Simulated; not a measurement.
# Na2Mn2Br6, r2SCAN: a self-consistent calculation at fixed positions

Program: an electronic-structure code (development build), plane waves with its own PAW datasets. The cell is a known structure type with other elements put in, then strained and with its atoms displaced. It was generated, and needn't be a real material.

## Input

Lengths are in Å, energies in eV and positions fractional. Keys for the starting density, mixing and convergence are left out.

```yaml
crystal:
  lattice:
    - [6.874633, -0.025076, -0.032902]
    - [-3.459033, 5.970192, 0.023792]
    - [-3.47555, 2.006408, 6.44865]
  atoms:
    - { symbol: Na, position: [0.175275, 0.870741, 0.440898] }
    - { symbol: Na, position: [0.865291, 0.100911, 0.57963] }
    - { symbol: Mn, position: [0.321792, 0.653567, 0.024604] }
    - { symbol: Mn, position: [0.675071, 0.40418, 0.960285] }
    - { symbol: Br, position: [0.424273, 0.925792, 0.214906] }
    - { symbol: Br, position: [0.046444, 0.244554, 0.249196] }
    - { symbol: Br, position: [0.678273, 0.534915, 0.232993] }
    - { symbol: Br, position: [0.553085, 0.064106, 0.75279] }
    - { symbol: Br, position: [0.978074, 0.713368, 0.813489] }
    - { symbol: Br, position: [0.242526, 0.433018, 0.764381] }
kpoints:
  mp_grid: { grid: [3, 3, 3], shift: [0.5, 0.5, 0.5] }
magnetization:
  spin_polarized: false
scf:
  occupations: { method: fermi_dirac }
  lower_state_search: "off"
hamiltonian:
  pseudopotentials: { kind: paw }
  xc: r2scan
basis:
  ecutwfc: 500
```

## Result

- Free energy: -27548.5142 eV per cell, -2754.8514 eV per atom (its zero depends on the PAW datasets)
- Energy extrapolated to zero smearing: -27548.3208 eV per cell
- Valence electrons: 90
- k-points at the start of the run: 14
- Spin: not polarised

Electrons near each atom are the smooth valence density's integral over a sphere (radii in Å: Na 1.40, Mn 1.40, Br 1.40). The spheres may overlap, only waves up to 11 Å⁻¹ are summed, and the values aren't ionic charges.

| Atom | Electrons |
|---|---|
| Na 1 | 8.30 |
| Na 2 | 8.28 |
| Mn 3 | 14.26 |
| Mn 4 | 14.00 |
| Br 5 | 6.13 |
| Br 6 | 6.12 |
| Br 7 | 6.12 |
| Br 8 | 6.10 |
| Br 9 | 6.31 |
| Br 10 | 6.12 |

Long-wave Fourier components of the smooth valence density, as its integral over the cell times exp(-iG·r), in electrons:

| h k l | d, Å | Re | Im |
|---|---|---|---|
| 0 0 1 | 6.429 | 16.6 | 1.84 |
| 1 -1 -1 | 5.721 | -6.84 | -1.50 |
| 0 1 0 | 5.688 | -7.96 | 3.51 |
| 1 0 0 | 5.662 | -4.45 | -3.42 |
| 0 1 1 | 5.074 | -22.8 | 3.42 |
| 1 0 -1 | 5.071 | -11.9 | -1.50 |
| 1 -1 0 | 5.056 | -13.9 | -0.90 |
| 1 -1 -2 | 3.770 | -26.0 | -2.82 |
| 0 1 -1 | 3.744 | -30.9 | 4.71 |
| 1 0 1 | 3.730 | -22.8 | 2.81 |
| 1 -2 -1 | 3.450 | 22.6 | 4.15 |
| 2 -1 -1 | 3.437 | 23.5 | -1.51 |
| 1 1 0 | 3.428 | 26.5 | -5.09 |
| 1 0 -2 | 3.245 | -3.54 | -2.45 |

This state isn't known to be the ground state.
